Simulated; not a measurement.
# Ni2Cl4, PBE +U: a self-consistent calculation at fixed positions

Program: an electronic-structure code (development build), plane waves with its own PAW datasets. The cell is a known structure type with other elements put in, at an estimated volume. It was generated, and needn't be a real material.

## Input

Lengths are in Å, energies in eV and positions fractional. Keys for the starting density, mixing and convergence are left out.

```yaml
crystal:
  lattice:
    - [5.54941374, 0.0, 0.0]
    - [0.0, 5.54941374, 0.0]
    - [0.0, 0.0, 3.64791643]
  atoms:
    - { symbol: Ni, position: [0.0, 0.0, 0.0], spin: 2.0 }
    - { symbol: Ni, position: [0.5, 0.5, 0.5], spin: -2.0 }
    - { symbol: Cl, position: [0.304, 0.304, 0.0] }
    - { symbol: Cl, position: [0.696, 0.696, 0.0] }
    - { symbol: Cl, position: [0.804, 0.196, 0.5] }
    - { symbol: Cl, position: [0.196, 0.804, 0.5] }
kpoints:
  mp_grid: { grid: [3, 3, 5], shift: [0.0, 0.0, 0.0] }
magnetization:
  spin_polarized: true
scf:
  occupations: { method: fermi_dirac }
hamiltonian:
  pseudopotentials: { kind: paw }
  xc: pbe
  hubbard:
    projectors: all-electron-ortho-atomic
    sites: [{ species: Ni, l: d, u_eff: 3.07 }]
basis:
  ecutwfc: 420
```

## Result

- Free energy: -15999.3507 eV per cell, -2666.5585 eV per atom (its zero depends on the PAW datasets)
- Energy extrapolated to zero smearing: -15999.3507 eV per cell
- Valence electrons: 64
- k-points at the start of the run: 12
- Spin: collinear
- Total spin moment of the cell: about 0.0 μB

Electrons near each atom are the smooth valence density's integral over a sphere (radii in Å: Ni 1.38, Cl 1.28). The spheres may overlap, only waves up to 11 Å⁻¹ are summed, and the values aren't ionic charges. The spin moments are the program's own, from other spheres that don't overlap.

| Atom | Electrons | Spin moment, μB |
|---|---|---|
| Ni 1 | 17.35 | 1.53 |
| Ni 2 | 17.35 | -1.53 |
| Cl 3 | 6.28 | -0.05 |
| Cl 4 | 6.28 | -0.05 |
| Cl 5 | 6.28 | 0.05 |
| Cl 6 | 6.28 | 0.05 |

Long-wave Fourier components of the smooth valence density, as its integral over the cell times exp(-iG·r), in electrons:

| h k l | d, Å | Re | Im |
|---|---|---|---|
| 1 1 0 | 3.924 | 31.7 | 0.00 |
| 1 -1 0 | 3.924 | 31.7 | 0.00 |
| 0 1 1 | 3.048 | 22.3 | 0.00 |
| 0 1 -1 | 3.048 | 22.3 | 0.00 |
| 1 0 1 | 3.048 | 22.3 | 0.00 |
| 1 0 -1 | 3.048 | 22.3 | 0.00 |
| 0 2 0 | 2.775 | 16.3 | 0.00 |
| 2 0 0 | 2.775 | 16.3 | 0.00 |
| 1 1 1 | 2.672 | -10.3 | 0.00 |
| 1 1 -1 | 2.672 | -10.3 | 0.00 |
| 1 -1 1 | 2.672 | 10.3 | 0.00 |
| 1 -1 -1 | 2.672 | 10.3 | 0.00 |
| 1 2 0 | 2.482 | 6.02 | 0.00 |
| 1 -2 0 | 2.482 | -6.02 | 0.00 |

This state isn't known to be the ground state.
